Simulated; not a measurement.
# Ta3Er3Rh3, RPBE: a self-consistent calculation at fixed positions

Program: an electronic-structure code (development build), plane waves with its own PAW datasets. The cell is a known structure type with other elements put in, at an estimated volume. It was generated, and needn't be a real material.

## Input

Lengths are in Å, energies in eV and positions fractional. Keys for the starting density, mixing and convergence are left out.

```yaml
crystal:
  lattice:
    - [7.078019, 0.0, 0.0]
    - [-3.53901, 6.129746, 0.0]
    - [0.0, 0.0, 3.393269]
  atoms:
    - { symbol: Ta, position: [0.245, 0.0, 0.0] }
    - { symbol: Ta, position: [0.755, 0.755, 0.0] }
    - { symbol: Ta, position: [0.0, 0.245, 0.0] }
    - { symbol: Er, position: [0.585, 0.0, 0.5] }
    - { symbol: Er, position: [0.415, 0.415, 0.5] }
    - { symbol: Er, position: [0.0, 0.585, 0.5] }
    - { symbol: Rh, position: [0.3333, 0.6667, 0.0] }
    - { symbol: Rh, position: [0.6667, 0.3333, 0.0] }
    - { symbol: Rh, position: [0.0, 0.0, 0.5] }
kpoints:
  mp_grid: { grid: [3, 3, 5], shift: [0.0, 0.0, 0.0] }
magnetization:
  spin_polarized: false
scf:
  occupations: { method: fermi_dirac }
  lower_state_search: "off"
hamiltonian:
  pseudopotentials: { kind: paw }
  xc: rpbe
basis:
  ecutwfc: 420
```

## Result

- Free energy: -85356.0245 eV per cell, -9484.0027 eV per atom (its zero depends on the PAW datasets)
- Energy extrapolated to zero smearing: -85355.3429 eV per cell
- Valence electrons: 156
- k-points at the start of the run: 12
- Spin: not polarised

Electrons near each atom are the smooth valence density's integral over a sphere (radii in Å: Ta 1.40, Er 1.40, Rh 1.40). The spheres may overlap, only waves up to 11 Å⁻¹ are summed, and the values aren't ionic charges.

| Atom | Electrons |
|---|---|
| Ta 1 | 11.62 |
| Ta 2 | 11.62 |
| Ta 3 | 11.62 |
| Er 4 | 20.50 |
| Er 5 | 20.50 |
| Er 6 | 20.50 |
| Rh 7 | 16.67 |
| Rh 8 | 16.67 |
| Rh 9 | 17.37 |

Long-wave Fourier components of the smooth valence density, as its integral over the cell times exp(-iG·r), in electrons:

| h k l | d, Å | Re | Im |
|---|---|---|---|
| 0 1 0 | 6.130 | -2.60 | 0.00 |
| 1 0 0 | 6.130 | -2.60 | 0.00 |
| 1 -1 0 | 6.130 | -2.62 | 0.00 |
| 1 1 0 | 3.539 | 9.12 | 15.4 |
| 1 -2 0 | 3.539 | 9.12 | 15.4 |
| 2 -1 0 | 3.539 | 9.12 | -15.4 |
| 0 0 1 | 3.393 | -12.7 | 0.00 |
| 0 2 0 | 3.065 | 22.2 | 0.00 |
| 2 0 0 | 3.065 | 22.2 | 0.00 |
| 2 -2 0 | 3.065 | 22.3 | 0.00 |
| 0 1 1 | 2.969 | -3.89 | 0.00 |
| 0 1 -1 | 2.969 | -3.89 | 0.00 |
| 1 0 1 | 2.969 | -3.89 | 0.00 |
| 1 0 -1 | 2.969 | -3.89 | 0.00 |

This state isn't known to be the ground state.
